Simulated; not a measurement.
# BiKTe2, PBE: a self-consistent calculation at fixed positions

Program: an electronic-structure code (development build), plane waves with its own PAW datasets. The cell is a known structure type with other elements put in, at an estimated volume. It was generated, and needn't be a real material.

## Input

Lengths are in Å, energies in eV and positions fractional. Keys for the starting density, mixing and convergence are left out.

```yaml
crystal:
  lattice:
    - [4.388611, 0.0, 0.0]
    - [-2.194306, 3.800653, 0.0]
    - [-2.194306, 1.266881, 7.899895]
  atoms:
    - { symbol: Bi, position: [0.5, 0.5, 0.5] }
    - { symbol: K, position: [0.0, 0.0, 0.0] }
    - { symbol: Te, position: [0.23852, 0.76148, 0.71556] }
    - { symbol: Te, position: [0.76148, 0.23852, 0.28444] }
kpoints:
  mp_grid: { grid: [5, 5, 3], shift: [0.5, 0.5, 0.5] }
magnetization:
  spin_polarized: false
scf:
  occupations: { method: fermi_dirac }
  lower_state_search: "off"
hamiltonian:
  pseudopotentials: { kind: paw }
  xc: pbe
basis:
  ecutwfc: 420
```

## Result

- Free energy: -27896.4498 eV per cell, -6974.1125 eV per atom (its zero depends on the PAW datasets)
- Energy extrapolated to zero smearing: -27896.4498 eV per cell
- Valence electrons: 56
- k-points at the start of the run: 24
- Spin: not polarised

Electrons near each atom are the smooth valence density's integral over a sphere (radii in Å: Bi 1.40, K 1.40, Te 1.40). The spheres may overlap, only waves up to 11 Å⁻¹ are summed, and the values aren't ionic charges.

| Atom | Electrons |
|---|---|
| Bi 1 | 12.72 |
| K 2 | 7.87 |
| Te 3 | 14.19 |
| Te 4 | 14.19 |

Long-wave Fourier components of the smooth valence density, as the integral over the cell of the density times exp(-iG·r), in electrons:

| h k l | d, Å | Re | Im |
|---|---|---|---|
| 0 0 1 | 7.900 | -11.7 | 0.00 |
| 0 0 2 | 3.950 | -4.86 | 0.00 |
| 1 0 0 | 3.753 | -2.01 | 0.00 |
| 0 1 0 | 3.753 | -2.01 | 0.00 |
| 1 -1 -1 | 3.753 | -2.00 | 0.00 |
| 0 1 1 | 3.619 | -6.41 | 0.00 |
| 1 0 -1 | 3.619 | -6.41 | 0.00 |
| 1 -1 0 | 3.619 | -6.42 | 0.00 |
| 1 0 1 | 3.199 | 32.8 | 0.00 |
| 1 -1 -2 | 3.199 | 32.8 | 0.00 |
| 0 1 -1 | 3.199 | 32.8 | 0.00 |
| 1 0 -2 | 2.965 | 3.78 | 0.00 |
| 1 -1 1 | 2.965 | 3.78 | 0.00 |
| 0 1 2 | 2.965 | 3.78 | 0.00 |

This state isn't known to be the ground state.
